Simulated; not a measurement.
# NiPt2Cr, a composed functional +U: a self-consistent calculation at fixed positions

Program: an electronic-structure code (development build), plane waves with its own PAW datasets. The cell is a known structure type with other elements put in, then strained and with its atoms displaced. It was generated, and needn't be a real material.

## Input

Lengths are in Å, energies in eV and positions fractional. Keys for the starting density, mixing and convergence are left out.

```yaml
crystal:
  lattice:
    - [3.808098, -0.003676, -0.002367]
    - [-0.003676, 3.822633, -0.005819]
    - [-0.002322, -0.005708, 3.742519]
  atoms:
    - { symbol: Ni, position: [0.471359, 0.509229, 0.004861] }
    - { symbol: Pt, position: [0.038181, 0.431162, 0.512449] }
    - { symbol: Pt, position: [0.49046, 0.006372, 0.484979] }
    - { symbol: Cr, position: [0.021893, 0.006002, 0.002114] }
kpoints:
  mp_grid: { grid: [5, 5, 5], shift: [0.0, 0.0, 0.5] }
magnetization:
  spin_polarized: false
scf:
  occupations: { method: fermi_dirac }
  lower_state_search: "off"
hamiltonian:
  pseudopotentials: { kind: paw }
  xc: { exchange: r2scan, correlation: pbe }
  hubbard:
    projectors: all-electron-ortho-atomic
    sites:
      - { species: Cr, l: d, u_eff: 6.51 }
      - { species: Ni, l: d, u_eff: 4.89 }
basis:
  ecutwfc: 500
```

## Result

- Free energy: -34288.3372 eV per cell, -8572.0843 eV per atom (its zero depends on the PAW datasets)
- Energy extrapolated to zero smearing: -34288.2863 eV per cell
- Valence electrons: 68
- k-points at the start of the run: 63
- Spin: not polarised

Electrons near each atom are the smooth valence density's integral over a sphere (radii in Å: Ni 1.38, Pt 1.40, Cr 1.40). The spheres may overlap, only waves up to 11 Å⁻¹ are summed, and the values aren't ionic charges.

| Atom | Electrons |
|---|---|
| Ni 1 | 17.99 |
| Pt 2 | 17.43 |
| Pt 3 | 17.39 |
| Cr 4 | 13.46 |

Eigenvalues of the Hubbard occupation matrices (for one spin):

- Ni 1 3d: 0.83 0.88 0.93 0.95 0.96
- Cr 4 3d: 0.11 0.12 0.20 0.96 0.98

Long-wave Fourier components of the smooth valence density, as its integral over the cell times exp(-iG·r), in electrons:

| h k l | d, Å | Re | Im |
|---|---|---|---|
| 0 1 0 | 3.823 | -3.25 | -5.57 |
| 1 0 0 | 3.808 | -4.67 | -8.06 |
| 0 0 1 | 3.743 | -0.12 | -0.81 |
| 1 -1 0 | 2.700 | 3.83 | 7.39 |
| 1 1 0 | 2.695 | 2.06 | -2.06 |
| 0 1 -1 | 2.678 | -5.52 | 6.19 |
| 1 0 -1 | 2.671 | -4.01 | -2.57 |
| 0 1 1 | 2.670 | -4.91 | 3.53 |
| 1 0 1 | 2.668 | -3.94 | 1.29 |
| 1 -1 1 | 2.191 | 31.0 | -2.08 |
| 1 1 -1 | 2.190 | 32.9 | 1.98 |
| 1 -1 -1 | 2.189 | 31.6 | -1.72 |
| 1 1 1 | 2.184 | 33.1 | 1.35 |
| 0 2 0 | 1.911 | 26.0 | 2.38 |

This state isn't known to be the ground state.
